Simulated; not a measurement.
# F6BiPd, LDA +U: a self-consistent calculation at fixed positions

Program: an electronic-structure code (development build), plane waves with its own PAW datasets. The cell is a known structure type with other elements put in, then strained and with its atoms displaced. It was generated, and needn't be a real material.

## Input

Lengths are in Å, energies in eV and positions fractional. Keys for the starting density, mixing and convergence are left out.

```yaml
crystal:
  lattice:
    - [5.097955, -0.013149, 0.043]
    - [-2.560365, 4.531396, -0.039974]
    - [-2.512171, 1.494706, 4.967694]
  atoms:
    - { symbol: F, position: [0.286839, 0.036481, 0.810731] }
    - { symbol: F, position: [0.872315, 0.416041, 0.692869] }
    - { symbol: F, position: [0.601428, 0.759755, 0.73098] }
    - { symbol: F, position: [0.711811, 0.986729, 0.225297] }
    - { symbol: F, position: [0.114145, 0.59123, 0.307143] }
    - { symbol: F, position: [0.4403, 0.206469, 0.306928] }
    - { symbol: Bi, position: [0.501046, 0.552374, 0.544253] }
    - { symbol: Pd, position: [0.98198, 0.071844, 0.990558], spin: 1.0 }
kpoints:
  mp_grid: { grid: [4, 4, 4], shift: [0.0, 0.5, 0.0] }
magnetization:
  spin_polarized: true
scf:
  occupations: { method: gaussian, width: 0.2167 }
hamiltonian:
  pseudopotentials: { kind: paw }
  xc: lda
  hubbard:
    projectors: all-electron-ortho-atomic
    sites:
      - { species: Pd, l: d, u_eff: 2.33 }
      - { species: F, l: p, u_eff: 0.0 }
    v: [{ species: [Pd, F], l: [d, p], v: 0.71, r_cut: 2.39 }]
basis:
  ecutwfc: 420
```

## Result

- Free energy: -23682.6030 eV per cell, -2960.3254 eV per atom (its zero depends on the PAW datasets)
- Energy extrapolated to zero smearing: -23682.5817 eV per cell
- Valence electrons: 75
- k-points at the start of the run: 32
- Spin: collinear
- Total spin moment of the cell: about 1.3 μB

Electrons near each atom are the smooth valence density's integral over a sphere (radii in Å: F 0.96, Bi 1.40, Pd 1.40). The spheres may overlap, only waves up to 11 Å⁻¹ are summed, and the values aren't ionic charges. The spin moments are the program's own, from other spheres that don't overlap.

| Atom | Electrons | Spin moment, μB |
|---|---|---|
| F 1 | 6.58 | 0.02 |
| F 2 | 6.71 | 0.04 |
| F 3 | 7.07 | -0.01 |
| F 4 | 6.62 | 0.04 |
| F 5 | 6.71 | -0.04 |
| F 6 | 6.56 | 0.07 |
| Bi 7 | 14.16 | -0.02 |
| Pd 8 | 16.93 | 1.05 |

Long-wave Fourier components of the smooth valence density, as its integral over the cell times exp(-iG·r), in electrons:

| h k l | d, Å | Re | Im |
|---|---|---|---|
| 0 0 1 | 4.995 | -0.01 | 3.74 |
| 0 1 0 | 4.341 | 6.75 | -3.43 |
| 1 0 0 | 4.262 | -0.97 | 3.33 |
| 1 -1 -1 | 4.245 | 3.91 | -2.30 |
| 0 1 1 | 3.859 | 22.7 | -11.4 |
| 1 -1 0 | 3.858 | 11.6 | 8.29 |
| 1 0 -1 | 3.797 | 23.2 | 1.88 |
| 0 1 -1 | 2.897 | 26.0 | -3.60 |
| 1 0 1 | 2.876 | 15.1 | -0.85 |
| 1 -1 -2 | 2.840 | 11.7 | 9.60 |
| 1 -2 -1 | 2.602 | -9.43 | 11.5 |
| 1 1 0 | 2.590 | 3.35 | -5.20 |
| 2 -1 -1 | 2.549 | 3.98 | 10.1 |
| 1 -1 1 | 2.507 | 6.97 | 8.92 |

This state isn't known to be the ground state.
